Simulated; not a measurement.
# Sn2Ni6, PBEsol: a self-consistent calculation at fixed positions

Program: an electronic-structure code (development build), plane waves with its own PAW datasets. The cell is strained, with displaced atoms. It was generated, and needn't be a real material.

## Input

Lengths are in Å, energies in eV and positions fractional. Keys for the starting density, mixing and convergence are left out.

```yaml
crystal:
  lattice:
    - [2.672401, 4.612354, -0.007903]
    - [-2.664493, 4.607789, -0.006917]
    - [-0.000791, -0.006863, 4.275258]
  atoms:
    - { symbol: Sn, position: [0.329595, 0.364279, 0.259381] }
    - { symbol: Sn, position: [0.658668, 0.664254, 0.732347] }
    - { symbol: Ni, position: [0.839991, 0.833331, 0.258306] }
    - { symbol: Ni, position: [0.168268, 0.673375, 0.74594] }
    - { symbol: Ni, position: [0.302427, 0.851841, 0.241875] }
    - { symbol: Ni, position: [0.156355, 0.14589, 0.738972] }
    - { symbol: Ni, position: [0.826037, 0.33612, 0.262102] }
    - { symbol: Ni, position: [0.667123, 0.163235, 0.739771] }
kpoints:
  mp_grid: { grid: [4, 4, 4], shift: [0.5, 0.0, 0.5] }
magnetization:
  spin_polarized: false
scf:
  occupations: { method: fermi_dirac, width: 0.0512 }
  lower_state_search: "off"
hamiltonian:
  pseudopotentials: { kind: paw }
  xc: pbesol
basis:
  ecutwfc: 420
```

## Result

- Free energy: -46730.6516 eV per cell, -5841.3314 eV per atom (its zero depends on the PAW datasets)
- Energy extrapolated to zero smearing: -46730.6284 eV per cell
- Valence electrons: 136
- k-points at the start of the run: 32
- Spin: not polarised

Electrons near each atom are the smooth valence density's integral over a sphere (radii in Å: Sn 1.40, Ni 1.38). The spheres may overlap, only waves up to 11 Å⁻¹ are summed, and the values aren't ionic charges.

| Atom | Electrons |
|---|---|
| Sn 1 | 12.58 |
| Sn 2 | 12.58 |
| Ni 3 | 17.77 |
| Ni 4 | 17.87 |
| Ni 5 | 17.82 |
| Ni 6 | 17.74 |
| Ni 7 | 17.82 |
| Ni 8 | 17.79 |

Long-wave Fourier components of the smooth valence density, as its integral over the cell times exp(-iG·r), in electrons:

| h k l | d, Å | Re | Im |
|---|---|---|---|
| 1 0 0 | 4.622 | 8.34 | -1.19 |
| 0 1 0 | 4.615 | 7.13 | 1.92 |
| 1 1 0 | 4.610 | 12.7 | 0.10 |
| 0 0 1 | 4.275 | -5.45 | -0.04 |
| 1 0 -1 | 3.142 | -8.70 | -0.02 |
| 1 1 -1 | 3.140 | 6.64 | -0.44 |
| 0 1 -1 | 3.139 | -7.78 | -0.73 |
| 1 0 1 | 3.136 | 7.46 | -4.48 |
| 0 1 1 | 3.134 | 8.84 | 4.01 |
| 1 1 1 | 3.130 | -5.74 | 0.19 |
| 1 -1 0 | 2.668 | -10.6 | -4.38 |
| 2 1 0 | 2.665 | -10.2 | -5.95 |
| 1 2 0 | 2.661 | -10.8 | -4.50 |
| 2 0 0 | 2.311 | -43.3 | -4.03 |

This state isn't known to be the ground state.
